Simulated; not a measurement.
# FeO3Nd, PBE: a self-consistent calculation at fixed positions

Program: an electronic-structure code (development build), plane waves with its own PAW datasets. The cell is a known structure type with other elements put in, then strained and with its atoms displaced. It was generated, and needn't be a real material.

## Input

Lengths are in Å, energies in eV and positions fractional. Keys for the starting density, mixing and convergence are left out.

```yaml
crystal:
  lattice:
    - [3.688891, 0.097808, -0.116705]
    - [0.097808, 3.938399, -0.032804]
    - [-0.116705, -0.032804, 3.927416]
  atoms:
    - { symbol: Fe, position: [0.470099, 0.48748, 0.494305] }
    - { symbol: O, position: [0.520409, 0.50044, 0.998468] }
    - { symbol: O, position: [0.006663, 0.510179, 0.49176] }
    - { symbol: O, position: [0.534295, 0.008782, 0.515743] }
    - { symbol: Nd, position: [0.02313, 0.017111, 0.001347] }
kpoints:
  mp_grid: { grid: [5, 5, 5], shift: [0.5, 0.5, 0.0] }
magnetization:
  spin_polarized: false
scf:
  occupations: { method: fermi_dirac }
  lower_state_search: "off"
hamiltonian:
  pseudopotentials: { kind: paw }
  xc: pbe
basis:
  ecutwfc: 420
```

## Result

- Free energy: -13515.0910 eV per cell, -2703.0182 eV per atom (its zero depends on the PAW datasets)
- Energy extrapolated to zero smearing: -13514.7637 eV per cell
- Valence electrons: 48
- k-points at the start of the run: 63
- Spin: not polarised

Electrons near each atom are the smooth valence density's integral over a sphere (radii in Å: Fe 1.40, O 0.95, Nd 1.40). The spheres may overlap, only waves up to 11 Å⁻¹ are summed, and the values aren't ionic charges.

| Atom | Electrons |
|---|---|
| Fe 1 | 17.08 |
| O 2 | 5.65 |
| O 3 | 5.74 |
| O 4 | 5.66 |
| Nd 5 | 11.39 |

Long-wave Fourier components of the smooth valence density, as the integral over the cell of the density times exp(-iG·r), in electrons:

| h k l | d, Å | Re | Im |
|---|---|---|---|
| 0 1 0 | 3.934 | -9.32 | -1.89 |
| 0 0 1 | 3.921 | -9.27 | -0.25 |
| 1 0 0 | 3.680 | -9.09 | -2.02 |
| 0 1 -1 | 2.797 | 12.5 | -0.76 |
| 1 0 -1 | 2.769 | 12.3 | 1.34 |
| 1 1 0 | 2.758 | 12.0 | 2.44 |
| 0 1 1 | 2.758 | 12.3 | 1.14 |
| 1 -1 0 | 2.622 | 11.8 | 1.00 |
| 1 0 1 | 2.606 | 11.2 | 0.69 |
| 1 1 -1 | 2.317 | 5.68 | -5.00 |
| 1 -1 -1 | 2.215 | 5.08 | -1.58 |
| 1 1 1 | 2.199 | 5.04 | -5.63 |
| 1 -1 1 | 2.147 | 4.64 | -2.49 |
| 0 2 0 | 1.967 | 19.8 | -0.06 |

This state isn't known to be the ground state. Spin polarisation was switched off, and a magnetic state may lie much lower.
